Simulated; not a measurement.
# Cl6Cu4Cs2, PBE: a self-consistent calculation at fixed positions

Program: an electronic-structure code (development build), plane waves with its own PAW datasets. The cell is strained, with displaced atoms. It was generated, and needn't be a real material.

## Input

Lengths are in Å, energies in eV and positions fractional. Keys for the starting density, mixing and convergence are left out.

```yaml
crystal:
  lattice:
    - [4.677867, 5.924129, 0.029824]
    - [4.720178, -5.957928, 0.0073]
    - [-0.021946, -0.010636, -5.617227]
  atoms:
    - { symbol: Cl, position: [0.618508, 0.816088, 0.75226] }
    - { symbol: Cl, position: [0.374572, 0.169323, 0.253378] }
    - { symbol: Cl, position: [0.821082, 0.620915, 0.239443] }
    - { symbol: Cl, position: [0.189748, 0.391537, 0.749705] }
    - { symbol: Cu, position: [0.839314, 0.827808, 0.002094] }
    - { symbol: Cu, position: [0.163151, 0.162529, 0.495657] }
    - { symbol: Cu, position: [0.166515, 0.175141, 0.996621] }
    - { symbol: Cu, position: [0.836849, 0.836151, 0.511881] }
    - { symbol: Cs, position: [0.684676, 0.315827, 0.739494] }
    - { symbol: Cs, position: [0.326467, 0.680402, 0.247782] }
    - { symbol: Cl, position: [0.123625, 0.8873, 0.754906] }
    - { symbol: Cl, position: [0.877106, 0.116024, 0.244933] }
kpoints:
  mp_grid: { grid: [3, 3, 3], shift: [0.5, 0.5, 0.0] }
magnetization:
  spin_polarized: false
scf:
  occupations: { method: fermi_dirac }
  lower_state_search: "off"
hamiltonian:
  pseudopotentials: { kind: paw }
  xc: pbe
basis:
  ecutwfc: 420
```

## Result

- Free energy: -44329.9096 eV per cell, -3694.1591 eV per atom (its zero depends on the PAW datasets)
- Energy extrapolated to zero smearing: -44329.9096 eV per cell
- Valence electrons: 136
- k-points at the start of the run: 14
- Spin: not polarised

Electrons near each atom are the smooth valence density's integral over a sphere (radii in Å: Cl 1.28, Cu 1.40, Cs 1.40). The spheres may overlap, only waves up to 11 Å⁻¹ are summed, and the values aren't ionic charges.

| Atom | Electrons |
|---|---|
| Cl 1 | 6.40 |
| Cl 2 | 6.43 |
| Cl 3 | 6.43 |
| Cl 4 | 6.36 |
| Cu 5 | 18.93 |
| Cu 6 | 18.77 |
| Cu 7 | 18.82 |
| Cu 8 | 18.74 |
| Cs 9 | 6.67 |
| Cs 10 | 6.68 |
| Cl 11 | 6.25 |
| Cl 12 | 6.24 |

Long-wave Fourier components of the smooth valence density, as its integral over the cell times exp(-iG·r), in electrons:

| h k l | d, Å | Re | Im |
|---|---|---|---|
| 0 1 0 | 7.397 | 35.0 | 0.39 |
| 1 0 0 | 7.345 | 36.0 | -0.52 |
| 1 -1 0 | 5.941 | 69.8 | -0.12 |
| 0 0 1 | 5.617 | 0.42 | 0.95 |
| 1 1 0 | 4.699 | -31.2 | 0.06 |
| 0 1 -1 | 4.482 | -1.10 | 0.67 |
| 1 0 -1 | 4.480 | 1.29 | -0.52 |
| 0 1 1 | 4.465 | -2.53 | 0.55 |
| 1 0 1 | 4.444 | -0.36 | 0.10 |
| 1 -1 -1 | 4.089 | 1.90 | -0.85 |
| 1 -1 1 | 4.074 | -1.37 | 0.80 |
| 0 2 0 | 3.698 | -41.4 | -0.53 |
| 2 0 0 | 3.673 | -40.0 | 1.34 |
| 1 -2 0 | 3.659 | 32.8 | -1.66 |

This state isn't known to be the ground state.
